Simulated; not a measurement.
# Pt4Cd4Zr4, PBE: a self-consistent calculation at fixed positions

Program: an electronic-structure code (development build), plane waves with its own PAW datasets. The cell is a known structure type with other elements put in, then strained and with its atoms displaced. It was generated, and needn't be a real material.

## Input

Lengths are in Å, energies in eV and positions fractional. Keys for the starting density, mixing and convergence are left out.

```yaml
crystal:
  lattice:
    - [7.065872, -0.001542, 0.001418]
    - [-0.000911, 4.163232, 0.001224]
    - [0.001617, 0.002361, 8.052769]
  atoms:
    - { symbol: Pt, position: [0.262352, 0.242596, 0.375278] }
    - { symbol: Pt, position: [0.220778, 0.743295, 0.88517] }
    - { symbol: Pt, position: [0.778269, 0.258653, 0.129607] }
    - { symbol: Pt, position: [0.716055, 0.748889, 0.611125] }
    - { symbol: Cd, position: [0.137744, 0.243969, 0.064488] }
    - { symbol: Cd, position: [0.358496, 0.733785, 0.566275] }
    - { symbol: Cd, position: [0.630074, 0.227457, 0.417428] }
    - { symbol: Cd, position: [0.85756, 0.762642, 0.937785] }
    - { symbol: Zr, position: [0.021339, 0.250814, 0.678091] }
    - { symbol: Zr, position: [0.475297, 0.74743, 0.175497] }
    - { symbol: Zr, position: [0.517458, 0.21137, 0.806908] }
    - { symbol: Zr, position: [0.963586, 0.751996, 0.340669] }
kpoints:
  mp_grid: { grid: [3, 4, 3], shift: [0.5, 0.0, 0.5] }
magnetization:
  spin_polarized: false
scf:
  occupations: { method: methfessel_paxton, width: 0.0302 }
  lower_state_search: "off"
hamiltonian:
  pseudopotentials: { kind: paw }
  xc: pbe
basis:
  ecutwfc: 420
```

## Result

- Free energy: -99850.3120 eV per cell, -8320.8593 eV per atom (its zero depends on the PAW datasets)
- Energy extrapolated to zero smearing: -99850.3121 eV per cell
- Valence electrons: 200
- k-points at the start of the run: 19
- Spin: not polarised

Electrons near each atom are the smooth valence density's integral over a sphere (radii in Å: Pt 1.40, Cd 1.40, Zr 1.40). The spheres may overlap, only waves up to 11 Å⁻¹ are summed, and the values aren't ionic charges.

| Atom | Electrons |
|---|---|
| Pt 1 | 17.11 |
| Pt 2 | 17.14 |
| Pt 3 | 17.15 |
| Pt 4 | 17.15 |
| Cd 5 | 19.12 |
| Cd 6 | 19.11 |
| Cd 7 | 19.17 |
| Cd 8 | 19.06 |
| Zr 9 | 9.82 |
| Zr 10 | 9.82 |
| Zr 11 | 9.82 |
| Zr 12 | 9.86 |

Long-wave Fourier components of the smooth valence density, as its integral over the cell times exp(-iG·r), in electrons:

| h k l | d, Å | Re | Im |
|---|---|---|---|
| 0 0 1 | 8.053 | -1.36 | -3.04 |
| 1 0 0 | 7.066 | 0.23 | -0.33 |
| 1 0 1 | 5.312 | 34.2 | -0.77 |
| 1 0 -1 | 5.310 | 29.2 | -0.79 |
| 0 1 0 | 4.163 | 3.59 | 0.30 |
| 0 0 2 | 4.026 | 25.6 | 1.53 |
| 0 1 1 | 3.699 | -34.4 | -0.71 |
| 0 1 -1 | 3.697 | 35.4 | -0.40 |
| 1 -1 0 | 3.588 | 0.31 | 4.13 |
| 1 1 0 | 3.586 | -2.63 | 1.12 |
| 2 0 0 | 3.533 | -30.1 | -1.97 |
| 1 0 2 | 3.499 | 14.6 | -0.88 |
| 1 0 -2 | 3.498 | -7.23 | -3.22 |
| 1 -1 -1 | 3.277 | 6.13 | -1.00 |

This state isn't known to be the ground state.
